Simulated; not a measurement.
# P2Tl2O8, PBE: a self-consistent calculation at fixed positions

Program: an electronic-structure code (development build), plane waves with its own PAW datasets. The cell is a slab in vacuum. It was generated, and needn't be a real material.

## Input

Lengths are in Å, energies in eV and positions fractional. Keys for the starting density, mixing and convergence are left out.

```yaml
crystal:
  lattice:
    - [4.784988, 0.0, 0.0]
    - [-1.760396, 4.580381, 0.0]
    - [0.0, 0.0, 22.80639003]
  atoms:
    - { symbol: P, position: [0.337615, 0.628229, 0.62729744] }
    - { symbol: P, position: [0.634218, 0.311333, 0.47402582] }
    - { symbol: Tl, position: [0.992007, 0.984924, 0.39116169] }
    - { symbol: Tl, position: [0.98966, 0.994768, 0.55175734] }
    - { symbol: O, position: [0.695207, 0.764318, 0.62692884] }
    - { symbol: O, position: [0.331384, 0.234395, 0.46775971] }
    - { symbol: O, position: [0.796948, 0.70061, 0.47394438] }
    - { symbol: O, position: [0.226877, 0.287333, 0.62510686] }
    - { symbol: O, position: [0.25301, 0.732028, 0.37270256] }
    - { symbol: O, position: [0.750802, 0.242023, 0.52169294] }
    - { symbol: O, position: [0.771641, 0.240093, 0.41759892] }
    - { symbol: O, position: [0.243696, 0.702378, 0.56991] }
kpoints:
  mp_grid: { grid: [4, 4, 1], shift: [0.5, 0.5, 0.0] }
magnetization:
  spin_polarized: false
scf:
  occupations: { method: fermi_dirac }
  lower_state_search: "off"
hamiltonian:
  pseudopotentials: { kind: paw }
  xc: pbe
efield:
  axis: 3
  dipole_correction: true
basis:
  ecutwfc: 420
```

## Result

- Free energy: -28929.0717 eV per cell, -2410.7560 eV per atom (its zero depends on the PAW datasets)
- Energy extrapolated to zero smearing: -28928.9551 eV per cell
- Valence electrons: 84
- k-points at the start of the run: 8
- Spin: not polarised

Electrons near each atom are the smooth valence density's integral over a sphere (radii in Å: P 1.39, Tl 1.40, O 0.95). The spheres may overlap, only waves up to 11 Å⁻¹ are summed, and the values aren't ionic charges.

| Atom | Electrons |
|---|---|
| P 1 | 8.13 |
| P 2 | 11.15 |
| Tl 3 | 11.31 |
| Tl 4 | 11.27 |
| O 5 | 5.74 |
| O 6 | 6.08 |
| O 7 | 5.67 |
| O 8 | 5.78 |
| O 9 | 5.35 |
| O 10 | 6.20 |
| O 11 | 5.91 |
| O 12 | 5.90 |

Long-wave Fourier components of the smooth valence density, as its integral over the cell times exp(-iG·r), in electrons:

| h k l | d, Å | Re | Im |
|---|---|---|---|
| 0 0 1 | 22.806 | -71.1 | 1.15 |
| 0 0 2 | 11.403 | 39.6 | -1.21 |
| 0 0 3 | 7.602 | -5.81 | 0.27 |
| 0 0 4 | 5.702 | -14.9 | 0.44 |
| 0 1 0 | 4.580 | 12.2 | 0.24 |
| 0 0 5 | 4.561 | 17.3 | 0.26 |
| 0 1 1 | 4.491 | -12.6 | -2.85 |
| 0 1 -1 | 4.491 | -8.67 | 6.71 |
| 1 0 0 | 4.466 | 14.0 | 0.99 |
| 1 0 1 | 4.383 | -9.65 | -7.17 |
| 1 0 -1 | 4.383 | -14.4 | 1.27 |
| 0 1 2 | 4.250 | 10.7 | -0.75 |
| 0 1 -2 | 4.250 | 2.16 | -12.9 |
| 1 0 2 | 4.159 | 2.18 | 12.3 |

This state isn't known to be the ground state.
